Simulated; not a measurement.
# Sn2S2, PBEsol with spin-orbit coupling: a self-consistent calculation at fixed positions

Program: an electronic-structure code (development build), plane waves with its own PAW datasets. The cell matches entry 9008295 of the Crystallography Open Database, at 1.015 times its volume per atom.

## Input

Lengths are in Å, energies in eV and positions fractional. Keys for the starting density, mixing and convergence are left out.

```yaml
crystal:
  lattice:
    - [2.08438987, 5.768755, 0.0]
    - [2.08438987, -5.768755, 0.0]
    - [0.0, 0.0, -4.19792503]
  atoms:
    - { symbol: Sn, position: [0.12, 0.88, 0.75] }
    - { symbol: Sn, position: [0.88, 0.12, 0.25] }
    - { symbol: S, position: [0.349, 0.651, 0.75] }
    - { symbol: S, position: [0.651, 0.349, 0.25] }
kpoints:
  mp_grid: { grid: [5, 5, 4], shift: [0.5, 0.5, 0.0] }
magnetization:
  noncollinear: true
  spin_orbit: true
scf:
  occupations: { method: fermi_dirac }
hamiltonian:
  pseudopotentials: { kind: paw_fr }
  xc: pbesol
basis:
  ecutwfc: 420
```

## Result

- Free energy: -13675.2590 eV per cell, -3418.8148 eV per atom (its zero depends on the PAW datasets)
- Energy extrapolated to zero smearing: -13675.2581 eV per cell
- Valence electrons: 40
- k-points at the start of the run: 27
- Spin: spinor wavefunctions, with every site's spin moment under 0.01 μB

Electrons near each atom are the smooth valence density's integral over a sphere (radii in Å: Sn 1.40, S 1.32). The spheres may overlap, only waves up to 11 Å⁻¹ are summed, and the values aren't ionic charges.

| Atom | Electrons |
|---|---|
| Sn 1 | 12.01 |
| Sn 2 | 12.01 |
| S 3 | 5.19 |
| S 4 | 5.19 |

Long-wave Fourier components of the smooth valence density, as its integral over the cell times exp(-iG·r), in electrons:

| h k l | d, Å | Re | Im |
|---|---|---|---|
| 1 -1 0 | 5.769 | -1.60 | 0.00 |
| 0 1 0 | 3.921 | 9.95 | 0.00 |
| 1 0 0 | 3.921 | 9.95 | 0.00 |
| 1 -1 1 | 3.394 | 11.8 | 0.00 |
| 1 -1 -1 | 3.394 | -11.8 | 0.00 |
| 2 -2 0 | 2.884 | -19.2 | 0.00 |
| 0 1 1 | 2.865 | -14.5 | 0.00 |
| 0 1 -1 | 2.865 | 14.5 | 0.00 |
| 1 0 1 | 2.865 | 14.5 | 0.00 |
| 1 0 -1 | 2.865 | -14.5 | 0.00 |
| 1 -2 0 | 2.827 | -5.23 | 0.00 |
| 2 -1 0 | 2.827 | -5.23 | 0.00 |
| 2 -2 1 | 2.377 | 3.57 | 0.00 |
| 2 -2 -1 | 2.377 | -3.57 | 0.00 |

This state isn't known to be the ground state.
